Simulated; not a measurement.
# Ge2Sn2La, PBE0 with spin-orbit coupling: a self-consistent calculation at fixed positions

Program: an electronic-structure code (development build), plane waves with its own PAW datasets. The cell is a known structure type with other elements put in, then strained and with its atoms displaced. It was generated, and needn't be a real material.

## Input

Lengths are in Å, energies in eV and positions fractional. Keys for the starting density, mixing and convergence are left out.

```yaml
crystal:
  lattice:
    - [-0.013059, 4.50964, 0.016109]
    - [4.513921, -0.013059, -0.00372]
    - [2.255088, 2.228129, -5.649379]
  atoms:
    - { symbol: Ge, position: [0.381841, 0.387126, 0.247396] }
    - { symbol: Ge, position: [0.649747, 0.637236, 0.737904] }
    - { symbol: Sn, position: [0.758958, 0.243848, 0.497677] }
    - { symbol: Sn, position: [0.268662, 0.725019, 0.502637] }
    - { symbol: La, position: [0.016669, 0.996125, 0.983065] }
kpoints:
  mp_grid: { grid: [3, 3, 2], shift: [0, 0, 0] }
magnetization:
  noncollinear: true
  spin_orbit: true
scf:
  occupations: { method: cold, width: 0.0194 }
hamiltonian:
  pseudopotentials: { kind: paw_fr }
  xc: pbe0
basis:
  ecutwfc: 420
```

## Result

The hybrid ran on the mesh above. Its free energy and density were then corrected to a 4×4×3 mesh, by adding the change that a PBE run showed between the two meshes.

- Free energy: -26892.8706 eV per cell, -5378.5741 eV per atom (its zero depends on the PAW datasets)
- Valence electrons: 67
- k-points at the start of the run: 10
- Spin: spinor wavefunctions, with every site's spin moment under 0.01 μB

Electrons near each atom are the smooth valence density's integral over a sphere (radii in Å: Ge 1.40, Sn 1.40, La 1.40). The spheres may overlap, only waves up to 11 Å⁻¹ are summed, and the values aren't ionic charges.

| Atom | Electrons |
|---|---|
| Ge 1 | 13.08 |
| Ge 2 | 13.15 |
| Sn 3 | 12.51 |
| Sn 4 | 12.51 |
| La 5 | 8.09 |

Long-wave Fourier components of the smooth valence density, as its integral over the cell times exp(-iG·r), in electrons:

| h k l | d, Å | Re | Im |
|---|---|---|---|
| 0 0 1 | 5.655 | -16.3 | 0.84 |
| 1 0 0 | 4.199 | -9.56 | 0.91 |
| 0 1 1 | 4.195 | -8.56 | 1.37 |
| 0 1 0 | 4.190 | -11.1 | 1.26 |
| 1 0 1 | 4.179 | -9.35 | 0.82 |
| 1 -1 0 | 3.200 | 7.49 | 2.13 |
| 1 1 1 | 3.181 | 6.97 | -2.64 |
| 1 0 -1 | 2.903 | 18.2 | -2.90 |
| 0 1 2 | 2.896 | 17.3 | 1.05 |
| 0 1 -1 | 2.891 | 18.5 | -1.87 |
| 1 0 2 | 2.882 | 16.0 | 0.39 |
| 0 0 2 | 2.828 | 0.19 | -0.99 |
| 1 -1 -1 | 2.792 | 16.7 | -3.49 |
| 1 -1 1 | 2.777 | 18.7 | -2.84 |

This state isn't known to be the ground state.
